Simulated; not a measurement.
# In2, PBE0 with spin-orbit coupling: a self-consistent calculation at fixed positions

Program: an electronic-structure code (development build), plane waves with its own PAW datasets. The cell is a crystal's, with a point defect. It was generated, and needn't be a real material.

## Input

Lengths are in Å, energies in eV and positions fractional. Keys for the starting density, mixing and convergence are left out.

```yaml
crystal:
  lattice:
    - [3.991213, 0.071219, -0.003409]
    - [-1.933929, 3.473069, -0.042014]
    - [-0.003778, -0.055949, 4.406161]
  atoms:
    - { symbol: In, position: [0.317852, 0.674648, 0.507719] }
    - { symbol: In, position: [0.691772, 0.333585, 0.421185] }
kpoints:
  mp_grid: { grid: [3, 3, 2], shift: [0, 0, 0] }
magnetization:
  noncollinear: true
  spin_orbit: true
scf:
  occupations: { method: fermi_dirac }
hamiltonian:
  pseudopotentials: { kind: paw_fr }
  xc: pbe0
basis:
  ecutwfc: 420
```

## Result

The hybrid ran on the mesh above. Its free energy and density were then corrected to a 5×5×4 mesh, by adding the change that a PBE run showed between the two meshes.

- Free energy: -11194.1349 eV per cell, -5597.0675 eV per atom (its zero depends on the PAW datasets)
- Valence electrons: 26
- k-points at the start of the run: 10
- Spin: spinor wavefunctions, with every site's spin moment under 0.01 μB

Electrons near each atom are the smooth valence density's integral over a sphere (radii in Å: In 1.40). The spheres may overlap, only waves up to 11 Å⁻¹ are summed, and the values aren't ionic charges.

| Atom | Electrons |
|---|---|
| In 1 | 12.02 |
| In 2 | 12.02 |

Long-wave Fourier components of the smooth valence density, as its integral over the cell times exp(-iG·r), in electrons:

| h k l | d, Å | Re | Im |
|---|---|---|---|
| 0 0 1 | 4.405 | -18.4 | -4.18 |
| 1 0 0 | 3.522 | -6.50 | 0.20 |
| 0 1 0 | 3.506 | -8.13 | 0.21 |
| 1 -1 0 | 3.416 | -10.4 | 0.05 |
| 0 1 -1 | 2.777 | 9.46 | -2.41 |
| 1 0 -1 | 2.769 | 1.72 | -0.45 |
| 1 0 1 | 2.733 | 8.35 | 1.63 |
| 1 -1 1 | 2.714 | 5.30 | 1.18 |
| 0 1 1 | 2.710 | 3.08 | 0.62 |
| 1 -1 -1 | 2.685 | 10.7 | -2.48 |
| 0 0 2 | 2.203 | 8.55 | 4.09 |
| 1 1 0 | 2.049 | 9.53 | -0.54 |
| 2 -1 0 | 1.995 | 8.90 | -0.31 |
| 1 -2 0 | 1.986 | 9.22 | 0.20 |

This state isn't known to be the ground state.
